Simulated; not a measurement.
# Rh, a composed functional: a self-consistent calculation at fixed positions

Program: an electronic-structure code (development build), plane waves with its own PAW datasets. The cell is a known structure type with other elements put in, at an estimated volume. It was generated, and needn't be a real material.

## Input

Lengths are in Å, energies in eV and positions fractional. Keys for the starting density, mixing and convergence are left out.

```yaml
crystal:
  lattice:
    - [0.0, 1.925502, 1.925502]
    - [1.925502, 0.0, 1.925502]
    - [1.925502, 1.925502, 0.0]
  atoms:
    - { symbol: Rh, position: [0.0, 0.0, 0.0] }
kpoints:
  mp_grid: { grid: [5, 5, 5], shift: [0, 0, 0] }
magnetization:
  spin_polarized: false
scf:
  occupations: { method: methfessel_paxton, width: 0.052 }
hamiltonian:
  pseudopotentials: { kind: paw }
  xc: { preset: r2scan0, exx: 0.282 }
basis:
  ecutwfc: 500
```

## Result

The hybrid ran on the mesh above. Its free energy and density were then corrected to a 8×8×8 mesh, by adding the change that an r2SCAN run showed between the two meshes.

- Free energy: -6413.1707 eV per cell, -6413.1707 eV per atom (its zero depends on the PAW datasets)
- Valence electrons: 17
- k-points at the start of the run: 10
- Spin: not polarised

Electrons near each atom are the smooth valence density's integral over a sphere (radii in Å: Rh 1.40). The spheres may overlap, only waves up to 11 Å⁻¹ are summed, and the values aren't ionic charges.

| Atom | Electrons |
|---|---|
| Rh 1 | 16.34 |

Long-wave Fourier components of the smooth valence density, as its integral over the cell times exp(-iG·r), in electrons:

| h k l | d, Å | Re | Im |
|---|---|---|---|
| 1 1 1 | 2.223 | 7.71 | 0.00 |
| 0 1 0 | 2.223 | 7.71 | 0.00 |
| 1 0 0 | 2.223 | 7.71 | 0.00 |
| 0 0 1 | 2.223 | 7.71 | 0.00 |
| 0 1 1 | 1.925 | 6.25 | 0.00 |
| 1 0 1 | 1.925 | 6.25 | 0.00 |
| 1 1 0 | 1.925 | 6.25 | 0.00 |
| 1 1 2 | 1.361 | 2.89 | 0.00 |
| 1 2 1 | 1.361 | 2.89 | 0.00 |
| 1 -1 0 | 1.361 | 2.89 | 0.00 |
| 2 1 1 | 1.361 | 2.89 | 0.00 |
| 0 1 -1 | 1.361 | 2.89 | 0.00 |
| 1 0 -1 | 1.361 | 2.89 | 0.00 |
| 0 2 1 | 1.161 | 1.65 | 0.00 |

A later search on this cell and these settings reached a state 107 meV per atom lower, so the state above isn't the ground state.
